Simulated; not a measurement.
# Zn, r2SCAN: a self-consistent calculation at fixed positions

Program: an electronic-structure code (development build), plane waves with its own PAW datasets. The system is an isolated atom, molecule or cluster in a periodic box.

## Input

Lengths are in Å, energies in eV and positions fractional. Keys for the starting density, mixing and convergence are left out.

```yaml
crystal:
  lattice:
    - [11.499102, 0.0, 0.0]
    - [0.0, 11.118473, 0.0]
    - [0.0, 0.0, 11.304351]
  atoms:
    - { symbol: Zn, position: [0.091755, 0.769747, 0.639481] }
kpoints:
  mp_grid: { grid: [1, 1, 1], shift: [0.0, 0.0, 0.0] }
magnetization:
  spin_polarized: false
scf:
  occupations: { method: fermi_dirac }
  lower_state_search: "off"
hamiltonian:
  pseudopotentials: { kind: paw }
  xc: r2scan
basis:
  ecutwfc: 500
```

## Result

- Free energy: -3324.1988 eV per cell, -3324.1988 eV per atom (its zero depends on the PAW datasets)
- Energy extrapolated to zero smearing: -3324.1988 eV per cell
- Valence electrons: 12
- k-points at the start of the run: 1
- Spin: not polarised

Electrons near each atom are the smooth valence density's integral over a sphere (radii in Å: Zn 1.40). The spheres may overlap, only waves up to 11 Å⁻¹ are summed, and the values aren't ionic charges.

| Atom | Electrons |
|---|---|
| Zn 1 | 10.83 |

Long-wave Fourier components of the smooth valence density, as its integral over the cell times exp(-iG·r), in electrons:

| h k l | d, Å | Re | Im |
|---|---|---|---|
| 1 0 0 | 11.499 | 9.75 | -6.34 |
| 0 0 1 | 11.304 | -7.44 | 8.93 |
| 0 1 0 | 11.118 | 1.44 | 11.5 |
| 1 0 1 | 8.061 | -1.33 | 11.2 |
| 1 0 -1 | 8.061 | -10.8 | -3.33 |
| 1 1 0 | 7.993 | 7.26 | 8.62 |
| 1 -1 0 | 7.993 | -4.93 | -10.1 |
| 0 1 1 | 7.927 | -9.48 | -6.08 |
| 0 1 -1 | 7.927 | 7.69 | -8.22 |
| 1 1 1 | 6.526 | -10.9 | 0.07 |
| 1 1 -1 | 6.526 | 1.91 | -10.8 |
| 1 -1 1 | 6.526 | 10.6 | 2.62 |
| 1 -1 -1 | 6.526 | -4.50 | 9.97 |
| 2 0 0 | 5.750 | 4.33 | -9.77 |

This state isn't known to be the ground state.
